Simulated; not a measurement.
# Bi2Co2O6, r2SCAN: a self-consistent calculation at fixed positions

Program: an electronic-structure code (development build), plane waves with its own PAW datasets. The cell is a known structure type with other elements put in, at an estimated volume. It was generated, and needn't be a real material.

## Input

Lengths are in Å, energies in eV and positions fractional. Keys for the starting density, mixing and convergence are left out.

```yaml
crystal:
  lattice:
    - [3.88468224, 3.88468224, 0.0]
    - [0.0, 3.88468224, 4.09581374]
    - [3.88468224, 0.0, 4.09581374]
  atoms:
    - { symbol: Bi, position: [0.0, 0.0, 0.0], spin: 0.0 }
    - { symbol: Bi, position: [0.5, 0.5, 0.5], spin: 0.0 }
    - { symbol: Co, position: [0.23265, 0.26735, 0.26735], spin: 3.0 }
    - { symbol: Co, position: [0.73265, 0.76735, 0.76735], spin: -3.0 }
    - { symbol: O, position: [0.449, 0.051, 0.051], spin: 0.0 }
    - { symbol: O, position: [0.949, 0.551, 0.551], spin: 0.0 }
    - { symbol: O, position: [0.4475, 0.5525, 0.0525], spin: 0.0 }
    - { symbol: O, position: [0.9475, 0.0525, 0.5525], spin: 0.0 }
    - { symbol: O, position: [0.4475, 0.0525, 0.5525], spin: 0.0 }
    - { symbol: O, position: [0.9475, 0.5525, 0.0525], spin: 0.0 }
kpoints:
  mp_grid: { grid: [4, 4, 4], shift: [0.0, 0.5, 0.5] }
magnetization:
  spin_polarized: true
scf:
  occupations: { method: fermi_dirac }
hamiltonian:
  pseudopotentials: { kind: paw }
  xc: r2scan
basis:
  ecutwfc: 500
```

## Result

- Free energy: -38491.9596 eV per cell, -3849.1960 eV per atom (its zero depends on the PAW datasets)
- Energy extrapolated to zero smearing: -38491.9545 eV per cell
- Valence electrons: 100
- k-points at the start of the run: 11
- Spin: collinear
- Total spin moment of the cell: about 0.0 μB

Electrons near each atom are the smooth valence density's integral over a sphere (radii in Å: Bi 1.40, Co 1.39, O 0.95). The spheres may overlap, only waves up to 11 Å⁻¹ are summed, and the values aren't ionic charges. The spin moments are the program's own, from other spheres that don't overlap.

| Atom | Electrons | Spin moment, μB |
|---|---|---|
| Bi 1 | 12.37 | 0.00 |
| Bi 2 | 12.37 | 0.00 |
| Co 3 | 17.36 | 2.62 |
| Co 4 | 17.36 | -2.62 |
| O 5 | 5.66 | 0.24 |
| O 6 | 5.66 | -0.24 |
| O 7 | 5.67 | 0.00 |
| O 8 | 5.67 | 0.00 |
| O 9 | 5.67 | 0.00 |
| O 10 | 5.67 | 0.00 |

Long-wave Fourier components of the smooth valence density, as its integral over the cell times exp(-iG·r), in electrons:

| h k l | d, Å | Re | Im |
|---|---|---|---|
| 0 1 1 | 4.096 | -15.4 | 12.6 |
| 1 0 1 | 3.885 | -18.3 | 0.00 |
| 1 1 0 | 3.885 | -18.3 | 0.00 |
| 1 0 -1 | 2.819 | 31.1 | 0.02 |
| 1 1 2 | 2.819 | 31.1 | -0.02 |
| 1 2 1 | 2.819 | 31.1 | -0.02 |
| 1 -1 0 | 2.819 | 31.1 | 0.02 |
| 0 1 -1 | 2.747 | 29.2 | 0.00 |
| 2 1 1 | 2.747 | 29.2 | 0.00 |
| 0 0 2 | 2.281 | 7.52 | -8.58 |
| 0 2 0 | 2.281 | 7.52 | -8.58 |
| 2 0 0 | 2.281 | 7.52 | 8.58 |
| 2 2 2 | 2.281 | 7.52 | -8.58 |
| 0 2 2 | 2.048 | 31.9 | -26.4 |

This state isn't known to be the ground state.
